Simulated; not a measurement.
# NaN2H6Cl4, r2SCAN: a self-consistent calculation at fixed positions

Program: an electronic-structure code (development build), plane waves with its own PAW datasets. The system is an isolated atom, molecule or cluster in a periodic box.

## Input

Lengths are in Å, energies in eV and positions fractional. Keys for the starting density, mixing and convergence are left out.

```yaml
crystal:
  lattice:
    - [14.04927, 0.0, 0.0]
    - [0.0, 13.710462, 0.0]
    - [0.0, 0.0, 14.373935]
  atoms:
    - { symbol: Na, position: [0.512608177, 0.500657539, 0.516263196] }
    - { symbol: "N", position: [0.594346749, 0.451061445, 0.377505723] }
    - { symbol: H, position: [0.581347557, 0.49812037, 0.326041589] }
    - { symbol: H, position: [0.664010259, 0.458604449, 0.390768881] }
    - { symbol: H, position: [0.567640189, 0.38494839, 0.362503856] }
    - { symbol: "N", position: [0.38033931, 0.402383319, 0.472816879] }
    - { symbol: H, position: [0.333576093, 0.444450291, 0.43873066] }
    - { symbol: H, position: [0.39983469, 0.341819307, 0.435474604] }
    - { symbol: H, position: [0.344054955, 0.383010979, 0.53360159] }
    - { symbol: Cl, position: [0.418100077, 0.55502659, 0.673958411] }
    - { symbol: Cl, position: [0.666423907, 0.612751312, 0.566903782] }
    - { symbol: Cl, position: [0.432734341, 0.658180693, 0.421449341] }
    - { symbol: Cl, position: [0.58633927, 0.347261639, 0.61488266] }
kpoints:
  mp_grid: { grid: [1, 1, 1], shift: [0.0, 0.0, 0.0] }
magnetization:
  spin_polarized: true
scf:
  occupations: { method: fermi_dirac, width: 0.0727 }
hamiltonian:
  pseudopotentials: { kind: paw }
  xc: r2scan
basis:
  ecutwfc: 500
```

## Result

- Free energy: -6690.6470 eV per cell, -514.6652 eV per atom (its zero depends on the PAW datasets)
- Energy extrapolated to zero smearing: -6690.5931 eV per cell
- Valence electrons: 53
- k-points at the start of the run: 1
- Spin: collinear
- Total spin moment of the cell: about 3.0 μB

Electrons near each atom are the smooth valence density's integral over a sphere (radii in Å: Na 1.40, N 1.02, H 0.66, Cl 1.28). The spheres may overlap, only waves up to 11 Å⁻¹ are summed, and the values aren't ionic charges. The spin moments are the program's own, from other spheres that don't overlap.

| Atom | Electrons | Spin moment, μB |
|---|---|---|
| Na 1 | 8.38 | 0.00 |
| N 2 | 5.52 | 0.02 |
| H 3 | 1.00 | 0.00 |
| H 4 | 0.98 | 0.00 |
| H 5 | 0.97 | 0.00 |
| N 6 | 5.45 | 0.01 |
| H 7 | 0.99 | 0.00 |
| H 8 | 0.94 | 0.00 |
| H 9 | 0.90 | 0.00 |
| Cl 10 | 5.94 | 0.61 |
| Cl 11 | 5.91 | 0.67 |
| Cl 12 | 5.95 | 0.59 |
| Cl 13 | 5.97 | 0.56 |

Long-wave Fourier components of the smooth valence density, as its integral over the cell times exp(-iG·r), in electrons:

| h k l | d, Å | Re | Im |
|---|---|---|---|
| 0 0 1 | 14.374 | -42.1 | 4.28 |
| 1 0 0 | 14.049 | -41.8 | 2.87 |
| 0 1 0 | 13.710 | -41.3 | 0.06 |
| 1 0 1 | 10.047 | 32.1 | -5.32 |
| 1 0 -1 | 10.047 | 34.1 | 0.58 |
| 0 1 1 | 9.921 | 32.9 | -3.07 |
| 0 1 -1 | 9.921 | 32.6 | 3.32 |
| 1 1 0 | 9.812 | 33.5 | -1.72 |
| 1 -1 0 | 9.812 | 32.2 | -2.65 |
| 1 1 1 | 8.104 | -27.0 | 3.62 |
| 1 1 -1 | 8.104 | -23.1 | -0.74 |
| 1 -1 1 | 8.104 | -26.9 | 5.06 |
| 1 -1 -1 | 8.104 | -26.7 | 0.02 |
| 0 0 2 | 7.187 | 19.1 | -2.83 |

This state isn't known to be the ground state.
